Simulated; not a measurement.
# KCrF6Cs2, PBE: a self-consistent calculation at fixed positions

Program: an electronic-structure code (development build), plane waves with its own PAW datasets. The cell is a slab in vacuum. It was generated, and needn't be a real material.

## Input

Lengths are in Å, energies in eV and positions fractional. Keys for the starting density, mixing and convergence are left out.

```yaml
crystal:
  lattice:
    - [6.344793, 0.0, 0.0]
    - [0.24082, -6.36443, 0.0]
    - [0.0, 0.0, 19.47867664]
  atoms:
    - { symbol: K, position: [0.624884, 0.392761, 0.43819728] }
    - { symbol: Cr, position: [0.120306, 0.893718, 0.43725912] }
    - { symbol: F, position: [0.325965, 0.096992, 0.43758236] }
    - { symbol: F, position: [0.315165, 0.662994, 0.43654066] }
    - { symbol: F, position: [0.883224, 0.67316, 0.44114057] }
    - { symbol: F, position: [0.878009, 0.105615, 0.43637461] }
    - { symbol: F, position: [0.100251, 0.886024, 0.53216277] }
    - { symbol: F, position: [0.606748, 0.399752, 0.56362539] }
    - { symbol: Cs, position: [0.590874, 0.887816, 0.55017162] }
    - { symbol: Cs, position: [0.112039, 0.385727, 0.54992098] }
kpoints:
  mp_grid: { grid: [3, 3, 1], shift: [0.5, 0.5, 0.0] }
magnetization:
  spin_polarized: true
scf:
  occupations: { method: fermi_dirac }
hamiltonian:
  pseudopotentials: { kind: paw }
  xc: pbe
efield:
  axis: 3
  dipole_correction: true
basis:
  ecutwfc: 420
```

## Result

- Free energy: -21116.6319 eV per cell, -2111.6632 eV per atom (its zero depends on the PAW datasets)
- Energy extrapolated to zero smearing: -21116.6306 eV per cell
- Valence electrons: 83
- k-points at the start of the run: 5
- Spin: collinear
- Total spin moment of the cell: about 3.0 μB

Electrons near each atom are the smooth valence density's integral over a sphere (radii in Å: K 1.40, Cr 1.40, F 0.96, Cs 1.40). The spheres may overlap, only waves up to 11 Å⁻¹ are summed, and the values aren't ionic charges. The spin moments are the program's own, from other spheres that don't overlap.

| Atom | Electrons | Spin moment, μB |
|---|---|---|
| K 1 | 7.92 | 0.00 |
| Cr 2 | 13.87 | 2.30 |
| F 3 | 6.71 | 0.03 |
| F 4 | 6.71 | 0.03 |
| F 5 | 6.67 | 0.00 |
| F 6 | 6.69 | 0.02 |
| F 7 | 6.70 | 0.01 |
| F 8 | 6.65 | 0.00 |
| Cs 9 | 6.69 | 0.00 |
| Cs 10 | 6.68 | 0.00 |

Long-wave Fourier components of the smooth valence density, as its integral over the cell times exp(-iG·r), in electrons:

| h k l | d, Å | Re | Im |
|---|---|---|---|
| 0 0 1 | 19.479 | -76.7 | -9.81 |
| 0 0 2 | 9.739 | 59.1 | 17.7 |
| 0 0 3 | 6.493 | -34.5 | -22.1 |
| 0 1 0 | 6.364 | 7.41 | 6.86 |
| 1 0 0 | 6.340 | 7.14 | -6.30 |
| 0 1 1 | 6.050 | -3.94 | -10.9 |
| 0 1 -1 | 6.050 | -10.2 | -2.36 |
| 1 0 1 | 6.029 | -9.99 | 1.94 |
| 1 0 -1 | 6.029 | -3.86 | 10.1 |
| 0 1 2 | 5.328 | 0.53 | 13.5 |
| 0 1 -2 | 5.328 | 11.8 | -1.67 |
| 1 0 2 | 5.314 | 11.7 | 2.09 |
| 1 0 -2 | 5.314 | 0.83 | -12.4 |
| 0 0 4 | 4.870 | 8.09 | 22.3 |

This state isn't known to be the ground state.
